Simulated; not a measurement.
# Pr3, PBE: a self-consistent calculation at fixed positions

Program: an electronic-structure code (development build), plane waves with its own PAW datasets. The system is an isolated atom, molecule or cluster in a periodic box.

## Input

Lengths are in Å, energies in eV and positions fractional. Keys for the starting density, mixing and convergence are left out.

```yaml
crystal:
  lattice:
    - [16.604044, 0.0, 0.0]
    - [0.0, 14.681287, 0.0]
    - [0.0, 0.0, 13.875861]
  atoms:
    - { symbol: Pr, position: [0.534862073, 0.541060248, 0.430501632] }
    - { symbol: Pr, position: [0.640233358, 0.406884026, 0.569498368] }
    - { symbol: Pr, position: [0.359766642, 0.593115974, 0.535837825] }
kpoints:
  mp_grid: { grid: [1, 1, 1], shift: [0.0, 0.0, 0.0] }
magnetization:
  spin_polarized: false
scf:
  occupations: { method: fermi_dirac, width: 0.011 }
  lower_state_search: "off"
hamiltonian:
  pseudopotentials: { kind: paw }
  xc: pbe
total_charge: -1
basis:
  ecutwfc: 420
```

## Result

- Free energy: -20792.5476 eV per cell, -6930.8492 eV per atom (its zero depends on the PAW datasets)
- Energy extrapolated to zero smearing: -20792.5058 eV per cell
- Valence electrons: 40
- k-points at the start of the run: 1
- Spin: not polarised

Electrons near each atom are the smooth valence density's integral over a sphere (radii in Å: Pr 1.40). The spheres may overlap, only waves up to 11 Å⁻¹ are summed, and the values aren't ionic charges.

| Atom | Electrons |
|---|---|
| Pr 1 | 10.47 |
| Pr 2 | 10.40 |
| Pr 3 | 10.39 |

Long-wave Fourier components of the smooth valence density, as its integral over the cell times exp(-iG·r), in electrons:

| h k l | d, Å | Re | Im |
|---|---|---|---|
| 1 0 0 | 16.604 | -28.6 | 2.75 |
| 0 1 0 | 14.681 | -33.2 | 3.20 |
| 0 0 1 | 13.876 | -35.0 | 2.88 |
| 1 1 0 | 10.998 | 34.1 | -5.57 |
| 1 -1 0 | 10.998 | 14.6 | 0.46 |
| 1 0 1 | 10.647 | 24.4 | -1.74 |
| 1 0 -1 | 10.647 | 25.9 | -1.73 |
| 0 1 1 | 10.084 | 31.9 | -4.78 |
| 0 1 -1 | 10.084 | 26.7 | -1.63 |
| 1 1 1 | 8.619 | -31.6 | 7.37 |
| 1 1 -1 | 8.619 | -28.6 | 1.78 |
| 1 -1 1 | 8.619 | -10.3 | -5.17 |
| 1 -1 -1 | 8.619 | -15.2 | 2.87 |
| 2 0 0 | 8.302 | 6.03 | -4.78 |

A later search on this cell and these settings reached a state 1.7 meV per atom lower, so the state above isn't the ground state.
